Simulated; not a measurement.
# Ni6Pt2, r2SCAN: a self-consistent calculation at fixed positions

Program: an electronic-structure code (development build), plane waves with its own PAW datasets. The cell is a known structure type with other elements put in, at an estimated volume. It was generated, and needn't be a real material.

## Input

Lengths are in Å, energies in eV and positions fractional. Keys for the starting density, mixing and convergence are left out.

```yaml
crystal:
  lattice:
    - [4.818468, 0.0, 0.0]
    - [-2.409234, 4.172922, 0.0]
    - [-2.409234, 1.390974, 4.557775]
  atoms:
    - { symbol: Ni, position: [0.5833, 0.75, 0.75] }
    - { symbol: Ni, position: [0.25, 0.0833, 0.75] }
    - { symbol: Ni, position: [0.9167, 0.4167, 0.75] }
    - { symbol: Ni, position: [0.4167, 0.25, 0.25] }
    - { symbol: Ni, position: [0.75, 0.9167, 0.25] }
    - { symbol: Ni, position: [0.0833, 0.5833, 0.25] }
    - { symbol: Pt, position: [0.0, 0.0, 0.0] }
    - { symbol: Pt, position: [0.5, 0.5, 0.5] }
kpoints:
  mp_grid: { grid: [5, 5, 4], shift: [0.5, 0.5, 0.5] }
magnetization:
  spin_polarized: false
scf:
  occupations: { method: cold, width: 0.0876 }
  lower_state_search: "off"
hamiltonian:
  pseudopotentials: { kind: paw }
  xc: r2scan
basis:
  ecutwfc: 500
```

## Result

- Free energy: -60119.0533 eV per cell, -7514.8817 eV per atom (its zero depends on the PAW datasets)
- Energy extrapolated to zero smearing: -60119.0542 eV per cell
- Valence electrons: 144
- k-points at the start of the run: 30
- Spin: not polarised

Electrons near each atom are the smooth valence density's integral over a sphere (radii in Å: Ni 1.38, Pt 1.40). The spheres may overlap, only waves up to 11 Å⁻¹ are summed, and the values aren't ionic charges.

| Atom | Electrons |
|---|---|
| Ni 1 | 19.38 |
| Ni 2 | 19.38 |
| Ni 3 | 19.38 |
| Ni 4 | 19.38 |
| Ni 5 | 19.38 |
| Ni 6 | 19.38 |
| Pt 7 | 19.87 |
| Pt 8 | 19.87 |

Long-wave Fourier components of the smooth valence density, as its integral over the cell times exp(-iG·r), in electrons:

| h k l | d, Å | Re | Im |
|---|---|---|---|
| 0 1 1 | 3.562 | 24.8 | 0.00 |
| 1 0 -1 | 3.562 | 24.8 | 0.00 |
| 1 -1 0 | 3.562 | 24.8 | 0.00 |
| 0 1 -1 | 2.644 | 18.9 | 0.00 |
| 1 -1 -2 | 2.644 | 18.9 | 0.00 |
| 1 0 1 | 2.644 | 18.9 | 0.00 |
| 1 1 0 | 2.409 | -19.2 | 0.00 |
| 1 -2 -1 | 2.409 | -19.2 | 0.00 |
| 2 -1 -1 | 2.409 | -19.2 | 0.00 |
| 0 0 2 | 2.279 | -53.9 | 0.00 |
| 1 1 1 | 2.130 | 57.5 | 0.00 |
| 1 1 -1 | 2.130 | -57.5 | 0.00 |
| 1 -2 0 | 2.130 | 57.5 | 0.00 |
| 1 -2 -2 | 2.130 | -57.5 | 0.00 |

This state isn't known to be the ground state.
